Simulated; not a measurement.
# MgAu3, a composed functional: a self-consistent calculation at fixed positions

Program: an electronic-structure code (development build), plane waves with its own PAW datasets. The cell is a known structure type with other elements put in, then strained and with its atoms displaced. It was generated, and needn't be a real material.

## Input

Lengths are in Å, energies in eV and positions fractional. Keys for the starting density, mixing and convergence are left out.

```yaml
crystal:
  lattice:
    - [4.228605, -0.076339, 0.01601]
    - [-0.076339, 4.15205, -0.195169]
    - [0.015349, -0.187121, 3.885794]
  atoms:
    - { symbol: Mg, position: [0.981207, 0.984626, 0.993119] }
    - { symbol: Au, position: [0.479003, 0.480396, 0.994552] }
    - { symbol: Au, position: [0.001794, 0.483715, 0.513184] }
    - { symbol: Au, position: [0.495827, 0.016502, 0.492313] }
kpoints:
  mp_grid: { grid: [4, 4, 5], shift: [0.5, 0.0, 0.0] }
magnetization:
  spin_polarized: false
scf:
  occupations: { method: fermi_dirac }
  lower_state_search: "off"
hamiltonian:
  pseudopotentials: { kind: paw }
  xc:
    exchange: { pbe: { weight: 1.0, kappa: 0.764, mu: 0.2705 } }
    correlation: lda
basis:
  ecutwfc: 420
```

## Result

- Free energy: -41903.2940 eV per cell, -10475.8235 eV per atom (its zero depends on the PAW datasets)
- Energy extrapolated to zero smearing: -41903.2750 eV per cell
- Valence electrons: 67
- k-points at the start of the run: 40
- Spin: not polarised

Electrons near each atom are the smooth valence density's integral over a sphere (radii in Å: Mg 1.40, Au 1.40). The spheres may overlap, only waves up to 11 Å⁻¹ are summed, and the values aren't ionic charges.

| Atom | Electrons |
|---|---|
| Mg 1 | 9.06 |
| Au 2 | 18.00 |
| Au 3 | 17.99 |
| Au 4 | 18.00 |

Long-wave Fourier components of the smooth valence density, as its integral over the cell times exp(-iG·r), in electrons:

| h k l | d, Å | Re | Im |
|---|---|---|---|
| 1 0 0 | 4.226 | -6.58 | -1.53 |
| 0 1 0 | 4.136 | -6.49 | -4.01 |
| 0 0 1 | 3.873 | -6.20 | 1.31 |
| 1 -1 0 | 3.010 | -4.54 | 0.08 |
| 0 1 -1 | 2.971 | -4.63 | 3.25 |
| 1 1 0 | 2.904 | -4.91 | 4.22 |
| 1 0 1 | 2.863 | -4.27 | 1.15 |
| 1 0 -1 | 2.848 | -4.26 | -1.65 |
| 0 1 1 | 2.702 | -3.84 | 0.05 |
| 1 -1 1 | 2.465 | 34.7 | 0.65 |
| 1 1 -1 | 2.397 | 33.5 | 3.55 |
| 1 -1 -1 | 2.297 | 32.3 | 0.09 |
| 1 1 1 | 2.256 | 31.1 | 3.82 |
| 2 0 0 | 2.113 | 28.7 | 3.64 |

This state isn't known to be the ground state.
